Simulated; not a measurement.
# V2F6K2, LDA +U: a self-consistent calculation at fixed positions

Program: an electronic-structure code (development build), plane waves with its own PAW datasets. The cell is a known structure type with other elements put in, at an estimated volume. It was generated, and needn't be a real material.

## Input

Lengths are in Å, energies in eV and positions fractional. Keys for the starting density, mixing and convergence are left out.

```yaml
crystal:
  lattice:
    - [0.0, 4.32152543, 4.32152543]
    - [4.32152543, 0.0, 4.32152543]
    - [4.32152543, 4.32152543, 0.0]
  atoms:
    - { symbol: V, position: [0.0, 0.0, 0.0], spin: 3.0 }
    - { symbol: V, position: [0.5, 0.5, 0.5], spin: -3.0 }
    - { symbol: F, position: [0.75, 0.25, 0.25] }
    - { symbol: F, position: [0.25, 0.75, 0.75] }
    - { symbol: F, position: [0.25, 0.75, 0.25] }
    - { symbol: F, position: [0.75, 0.25, 0.75] }
    - { symbol: F, position: [0.25, 0.25, 0.75] }
    - { symbol: F, position: [0.75, 0.75, 0.25] }
    - { symbol: K, position: [0.25, 0.25, 0.25] }
    - { symbol: K, position: [0.75, 0.75, 0.75] }
kpoints:
  mp_grid: { grid: [4, 4, 4], shift: [0.0, 0.0, 0.0] }
magnetization:
  spin_polarized: true
scf:
  occupations: { method: fermi_dirac, width: 0.0983 }
hamiltonian:
  pseudopotentials: { kind: paw }
  xc: lda
  hubbard:
    projectors: all-electron-ortho-atomic
    sites: [{ species: V, l: d, u_eff: 3.6 }]
basis:
  ecutwfc: 420
```

## Result

- Free energy: -13481.9254 eV per cell, -1348.1925 eV per atom (its zero depends on the PAW datasets)
- Energy extrapolated to zero smearing: -13481.9254 eV per cell
- Valence electrons: 86
- k-points at the start of the run: 8
- Spin: collinear
- Total spin moment of the cell: about 0.0 μB

Electrons near each atom are the smooth valence density's integral over a sphere (radii in Å: V 1.40, F 0.96, K 1.40). The spheres may overlap, only waves up to 11 Å⁻¹ are summed, and the values aren't ionic charges. The spin moments are the program's own, from other spheres that don't overlap.

| Atom | Electrons | Spin moment, μB |
|---|---|---|
| V 1 | 11.93 | 2.31 |
| V 2 | 11.93 | -2.31 |
| F 3 | 6.68 | 0.00 |
| F 4 | 6.68 | 0.00 |
| F 5 | 6.68 | 0.00 |
| F 6 | 6.68 | 0.00 |
| F 7 | 6.68 | 0.00 |
| F 8 | 6.68 | 0.00 |
| K 9 | 7.78 | 0.00 |
| K 10 | 7.78 | 0.00 |

Long-wave Fourier components of the smooth valence density, as its integral over the cell times exp(-iG·r), in electrons:

| h k l | d, Å | Re | Im |
|---|---|---|---|
| 0 1 1 | 4.322 | 19.8 | 0.00 |
| 1 0 1 | 4.322 | 19.8 | 0.00 |
| 1 1 0 | 4.322 | 19.8 | 0.00 |
| 0 1 -1 | 3.056 | 15.9 | 0.00 |
| 1 0 -1 | 3.056 | 15.9 | 0.00 |
| 1 1 2 | 3.056 | 15.9 | 0.00 |
| 1 2 1 | 3.056 | 15.9 | 0.00 |
| 1 -1 0 | 3.056 | 15.9 | 0.00 |
| 2 1 1 | 3.056 | 15.9 | 0.00 |
| 0 0 2 | 2.495 | -23.0 | 0.00 |
| 0 2 0 | 2.495 | -23.0 | 0.00 |
| 2 0 0 | 2.495 | -23.0 | 0.00 |
| 2 2 2 | 2.495 | -23.0 | 0.00 |
| 0 2 2 | 2.161 | 45.2 | 0.00 |

This state isn't known to be the ground state.
